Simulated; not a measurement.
# Y2Sn2O8, a composed functional: a self-consistent calculation at fixed positions

Program: an electronic-structure code (development build), plane waves with its own PAW datasets. The cell is a known structure type with other elements put in, at an estimated volume. It was generated, and needn't be a real material.

## Input

Lengths are in Å, energies in eV and positions fractional. Keys for the starting density, mixing and convergence are left out.

```yaml
crystal:
  lattice:
    - [-3.503904, 3.503904, 3.188095]
    - [3.503904, -3.503904, 3.188095]
    - [3.503904, 3.503904, -3.188095]
  atoms:
    - { symbol: "Y", position: [0.0, 0.0, 0.0] }
    - { symbol: "Y", position: [0.75, 0.25, 0.5] }
    - { symbol: Sn, position: [0.5, 0.5, 0.0] }
    - { symbol: Sn, position: [0.25, 0.75, 0.5] }
    - { symbol: O, position: [0.477, 0.301, 0.176] }
    - { symbol: O, position: [0.051, 0.375, 0.324] }
    - { symbol: O, position: [0.125, 0.301, 0.824] }
    - { symbol: O, position: [0.051, 0.727, 0.676] }
    - { symbol: O, position: [0.273, 0.949, 0.324] }
    - { symbol: O, position: [0.699, 0.523, 0.824] }
    - { symbol: O, position: [0.625, 0.949, 0.676] }
    - { symbol: O, position: [0.699, 0.875, 0.176] }
kpoints:
  mp_grid: { grid: [4, 4, 4], shift: [0.5, 0.5, 0.5] }
magnetization:
  spin_polarized: false
scf:
  occupations: { method: fermi_dirac }
  lower_state_search: "off"
hamiltonian:
  pseudopotentials: { kind: paw }
  xc: { exchange: pbe, correlation: pbe }
basis:
  ecutwfc: 420
```

## Result

- Free energy: -24283.4105 eV per cell, -2023.6175 eV per atom (its zero depends on the PAW datasets)
- Energy extrapolated to zero smearing: -24283.2384 eV per cell
- Valence electrons: 98
- k-points at the start of the run: 11
- Spin: not polarised

Electrons near each atom are the smooth valence density's integral over a sphere (radii in Å: Y 1.40, Sn 1.40, O 0.95). The spheres may overlap, only waves up to 11 Å⁻¹ are summed, and the values aren't ionic charges.

| Atom | Electrons |
|---|---|
| Y 1 | 9.12 |
| Y 2 | 9.12 |
| Sn 3 | 14.48 |
| Sn 4 | 14.48 |
| O 5 | 5.82 |
| O 6 | 5.82 |
| O 7 | 5.82 |
| O 8 | 5.82 |
| O 9 | 5.82 |
| O 10 | 5.82 |
| O 11 | 5.82 |
| O 12 | 5.82 |

Long-wave Fourier components of the smooth valence density, as its integral over the cell times exp(-iG·r), in electrons:

| h k l | d, Å | Re | Im |
|---|---|---|---|
| 0 1 0 | 4.716 | -2.17 | 2.17 |
| 0 1 -1 | 4.716 | -2.17 | -2.17 |
| 1 0 0 | 4.716 | -2.17 | -2.17 |
| 1 0 -1 | 4.716 | -2.17 | 2.17 |
| 1 -1 -1 | 3.504 | 38.3 | 0.00 |
| 1 -1 1 | 3.504 | 38.3 | 0.00 |
| 1 0 -2 | 2.813 | -11.0 | -11.0 |
| 1 -2 0 | 2.813 | -11.0 | 11.0 |
| 2 -1 -1 | 2.813 | -11.0 | -11.0 |
| 0 1 1 | 2.813 | -11.0 | -11.0 |
| 0 1 -2 | 2.813 | -11.0 | 11.0 |
| 1 0 1 | 2.813 | -11.0 | 11.0 |
| 1 -2 1 | 2.813 | -11.0 | -11.0 |
| 2 -1 0 | 2.813 | -11.0 | 11.0 |

This state isn't known to be the ground state.
